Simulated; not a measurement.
# Hf8O16, LDA +U: a self-consistent calculation at fixed positions

Program: an electronic-structure code (development build), plane waves with its own PAW datasets. The cell is a crystal's, with a point defect. It was generated, and needn't be a real material.

## Input

Lengths are in Å, energies in eV and positions fractional. Keys for the starting density, mixing and convergence are left out.

```yaml
crystal:
  lattice:
    - [0.0, 5.03094609, 5.03094609]
    - [5.03094609, 0.0, 5.03094609]
    - [5.03094609, 5.03094609, 0.0]
  atoms:
    - { symbol: Hf, position: [0.006693249, 0.006693249, 0.006693249] }
    - { symbol: Hf, position: [0.006693249, 0.006693249, 0.479920253] }
    - { symbol: Hf, position: [0.006693249, 0.479920253, 0.006693249] }
    - { symbol: Hf, position: [0.0, 0.5, 0.5] }
    - { symbol: Hf, position: [0.479920253, 0.006693249, 0.006693249] }
    - { symbol: Hf, position: [0.5, 0.0, 0.5] }
    - { symbol: Hf, position: [0.5, 0.5, 0.0] }
    - { symbol: Hf, position: [0.5, 0.5, 0.5] }
    - { symbol: O, position: [0.125, 0.125, 0.125] }
    - { symbol: O, position: [0.125, 0.125, 0.625] }
    - { symbol: O, position: [0.125, 0.625, 0.125] }
    - { symbol: O, position: [0.125, 0.625, 0.625] }
    - { symbol: O, position: [0.625, 0.125, 0.125] }
    - { symbol: O, position: [0.625, 0.125, 0.625] }
    - { symbol: O, position: [0.625, 0.625, 0.125] }
    - { symbol: O, position: [0.625, 0.625, 0.625] }
    - { symbol: O, position: [0.375, 0.375, 0.375] }
    - { symbol: O, position: [0.375, 0.375, 0.875] }
    - { symbol: O, position: [0.375, 0.875, 0.375] }
    - { symbol: O, position: [0.375, 0.875, 0.875] }
    - { symbol: O, position: [0.875, 0.375, 0.375] }
    - { symbol: O, position: [0.875, 0.375, 0.875] }
    - { symbol: O, position: [0.875, 0.875, 0.375] }
    - { symbol: O, position: [0.875, 0.875, 0.875], spin: 1.0 }
kpoints:
  mp_grid: { grid: [3, 3, 3], shift: [0.0, 0.0, 0.0] }
magnetization:
  spin_polarized: true
scf:
  occupations: { method: fermi_dirac }
hamiltonian:
  pseudopotentials: { kind: paw }
  xc: lda
  hubbard:
    projectors: all-electron-ortho-atomic
    sites: [{ species: O, l: p, u_eff: 5.15 }]
basis:
  ecutwfc: 420
total_charge: 1
```

## Result

- Free energy: -132724.2102 eV per cell, -5530.1754 eV per atom (its zero depends on the PAW datasets)
- Energy extrapolated to zero smearing: -132724.1925 eV per cell
- Valence electrons: 303
- k-points at the start of the run: 14 (the crystal's symmetry wasn't imposed)
- Spin: collinear

Electrons near each atom are the smooth valence density's integral over a sphere (radii in Å: Hf 1.40, O 0.95). The spheres may overlap, only waves up to 11 Å⁻¹ are summed, and the values aren't ionic charges. The spin moments are the program's own, from other spheres that don't overlap.

| Atom | Electrons | Spin moment, μB |
|---|---|---|
| Hf 1 | 24.16 | 0.00 |
| Hf 2 | 24.16 | 0.00 |
| Hf 3 | 24.16 | 0.00 |
| Hf 4 | 24.11 | 0.00 |
| Hf 5 | 24.16 | 0.00 |
| Hf 6 | 24.11 | 0.00 |
| Hf 7 | 24.11 | 0.00 |
| Hf 8 | 24.11 | 0.00 |
| O 9 | 5.99 | 0.01 |
| O 10 | 5.84 | 0.00 |
| O 11 | 5.81 | 0.14 |
| O 12 | 5.84 | 0.00 |
| O 13 | 5.84 | 0.00 |
| O 14 | 5.81 | 0.14 |
| O 15 | 5.84 | 0.00 |
| O 16 | 5.86 | 0.01 |
| O 17 | 5.85 | 0.05 |
| O 18 | 5.88 | 0.00 |
| O 19 | 5.88 | 0.01 |
| O 20 | 5.88 | 0.00 |
| O 21 | 5.88 | 0.00 |
| O 22 | 5.88 | 0.01 |
| O 23 | 5.88 | 0.00 |
| O 24 | 5.61 | 0.60 |

Long-wave Fourier components of the smooth valence density, as its integral over the cell times exp(-iG·r), in electrons:

| h k l | d, Å | Re | Im |
|---|---|---|---|
| 0 0 1 | 5.809 | 0.00 | -5.72 |
| 0 1 0 | 5.809 | 0.00 | -5.72 |
| 1 0 0 | 5.809 | 0.00 | -5.72 |
| 1 1 1 | 5.809 | 0.00 | -5.72 |
| 0 1 1 | 5.031 | 0.00 | -7.42 |
| 1 0 1 | 5.031 | 0.00 | -7.24 |
| 1 1 0 | 5.031 | 0.00 | -7.42 |
| 0 1 -1 | 3.557 | 0.42 | 0.00 |
| 1 0 -1 | 3.557 | 0.20 | 0.00 |
| 1 1 2 | 3.557 | -0.42 | 0.00 |
| 1 2 1 | 3.557 | -0.20 | 0.00 |
| 1 -1 0 | 3.557 | 0.42 | 0.00 |
| 2 1 1 | 3.557 | -0.42 | 0.00 |
| 0 1 2 | 3.034 | -0.50 | -1.60 |

This state isn't known to be the ground state.
